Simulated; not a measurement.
# Cr2Se2, PBEsol: a self-consistent calculation at fixed positions

Program: an electronic-structure code (development build), plane waves with its own PAW datasets. The cell is a known structure type with other elements put in, at an estimated volume. It was generated, and needn't be a real material.

## Input

Lengths are in Å, energies in eV and positions fractional. Keys for the starting density, mixing and convergence are left out.

```yaml
crystal:
  lattice:
    - [5.46561808, 2.73280904, 2.73280904]
    - [2.73280904, 5.46561808, 2.73280904]
    - [2.73280904, 2.73280904, 5.46561808]
  atoms:
    - { symbol: Cr, position: [0.0, 0.0, 0.0], spin: 4.0 }
    - { symbol: Cr, position: [0.5, 0.5, 0.5], spin: 4.0 }
    - { symbol: Se, position: [0.25, 0.25, 0.25] }
    - { symbol: Se, position: [0.75, 0.75, 0.75] }
kpoints:
  mp_grid: { grid: [6, 6, 6], shift: [0.5, 0.5, 0.5] }
magnetization:
  spin_polarized: true
scf:
  occupations: { method: fermi_dirac }
hamiltonian:
  pseudopotentials: { kind: paw }
  xc: pbesol
basis:
  ecutwfc: 420
```

## Result

- Free energy: -17547.2819 eV per cell, -4386.8205 eV per atom (its zero depends on the PAW datasets)
- Energy extrapolated to zero smearing: -17547.2540 eV per cell
- Valence electrons: 60
- k-points at the start of the run: 28
- Spin: collinear
- Total spin moment of the cell: about 8.0 μB

Electrons near each atom are the smooth valence density's integral over a sphere (radii in Å: Cr 1.40, Se 1.40). The spheres may overlap, only waves up to 11 Å⁻¹ are summed, and the values aren't ionic charges. The spin moments are the program's own, from other spheres that don't overlap.

| Atom | Electrons | Spin moment, μB |
|---|---|---|
| Cr 1 | 12.90 | 3.67 |
| Cr 2 | 12.90 | 3.67 |
| Se 3 | 15.09 | -0.09 |
| Se 4 | 15.09 | -0.09 |

Long-wave Fourier components of the smooth valence density, as the integral over the cell of the density times exp(-iG·r), in electrons:

| h k l | d, Å | Re | Im |
|---|---|---|---|
| 2 2 2 | 3.156 | -3.15 | 0.00 |
| 1 1 0 | 3.156 | -3.15 | 0.00 |
| 0 1 1 | 3.156 | -3.15 | 0.00 |
| 1 0 1 | 3.156 | -3.15 | 0.00 |
| 1 2 1 | 2.733 | 37.9 | 0.00 |
| 2 1 1 | 2.733 | 37.9 | 0.00 |
| 1 1 2 | 2.733 | 37.9 | 0.00 |
| 3 3 2 | 1.932 | 27.9 | 0.00 |
| 2 3 3 | 1.932 | 27.9 | 0.00 |
| 3 2 3 | 1.932 | 27.9 | 0.00 |
| 0 1 -1 | 1.932 | 27.9 | 0.00 |
| 1 0 -1 | 1.932 | 27.9 | 0.00 |
| 1 -1 0 | 1.932 | 27.9 | 0.00 |
| 2 3 1 | 1.648 | -1.98 | 0.00 |

This state isn't known to be the ground state.
